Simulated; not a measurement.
# SiPNH3, a composed functional: a self-consistent calculation at fixed positions

Program: an electronic-structure code (development build), plane waves with its own PAW datasets. The system is an isolated atom, molecule or cluster in a periodic box.

## Input

Lengths are in Å, energies in eV and positions fractional. Keys for the starting density, mixing and convergence are left out.

```yaml
crystal:
  lattice:
    - [8.896858, 0.0, 0.0]
    - [0.0, 11.522894, 0.0]
    - [0.0, 0.0, 10.838172]
  atoms:
    - { symbol: Si, position: [0.498204315, 0.433798446, 0.552760399], spin: 0.0 }
    - { symbol: P, position: [0.569279948, 0.596375982, 0.63372405], spin: 1.0 }
    - { symbol: "N", position: [0.439016924, 0.429490448, 0.416145184], spin: 0.0 }
    - { symbol: H, position: [0.506417995, 0.330402745, 0.624794332], spin: 0.0 }
    - { symbol: H, position: [0.484639486, 0.669597255, 0.558231838], spin: 0.0 }
    - { symbol: H, position: [0.430720052, 0.503785372, 0.36627595], spin: 0.0 }
kpoints:
  mp_grid: { grid: [1, 1, 1], shift: [0, 0, 0] }
magnetization:
  spin_polarized: true
scf:
  occupations: { method: fermi_dirac }
hamiltonian:
  pseudopotentials: { kind: paw }
  xc: { exchange: pbesol, correlation: pbesol, exx: { coeff: 0.091 } }
basis:
  ecutwfc: 420
```

## Result

- Free energy: -1788.5029 eV per cell, -298.0838 eV per atom (its zero depends on the PAW datasets)
- Energy extrapolated to zero smearing: -1788.5025 eV per cell
- Valence electrons: 17
- k-points at the start of the run: 1
- Spin: collinear
- Total spin moment of the cell: about 1.0 μB

Electrons near each atom are the smooth valence density's integral over a sphere (radii in Å: Si 1.40, P 1.39, N 1.02, H 0.66). The spheres may overlap, only waves up to 11 Å⁻¹ are summed, and the values aren't ionic charges. The spin moments are the program's own, from other spheres that don't overlap.

| Atom | Electrons | Spin moment, μB |
|---|---|---|
| Si 1 | 4.64 | -0.01 |
| P 2 | 4.60 | 0.07 |
| N 3 | 5.15 | 0.07 |
| H 4 | 0.74 | 0.00 |
| H 5 | 0.74 | 0.00 |
| H 6 | 0.95 | 0.00 |

Long-wave Fourier components of the smooth valence density, as its integral over the cell times exp(-iG·r), in electrons:

| h k l | d, Å | Re | Im |
|---|---|---|---|
| 0 1 0 | 11.523 | -13.5 | -0.97 |
| 0 0 1 | 10.838 | -12.9 | 2.34 |
| 1 0 0 | 8.897 | -14.6 | -0.43 |
| 0 1 1 | 7.895 | 7.93 | 0.07 |
| 0 1 -1 | 7.895 | 12.6 | 2.44 |
| 1 1 0 | 7.042 | 9.78 | 1.68 |
| 1 -1 0 | 7.042 | 13.3 | -0.48 |
| 1 0 1 | 6.877 | 8.65 | -1.09 |
| 1 0 -1 | 6.877 | 13.7 | 2.62 |
| 1 1 1 | 5.905 | -3.74 | -1.40 |
| 1 1 -1 | 5.905 | -11.5 | -2.61 |
| 1 -1 1 | 5.905 | -9.88 | 1.57 |
| 1 -1 -1 | 5.905 | -10.3 | -0.71 |
| 0 2 0 | 5.761 | 5.94 | 2.06 |

This state isn't known to be the ground state.
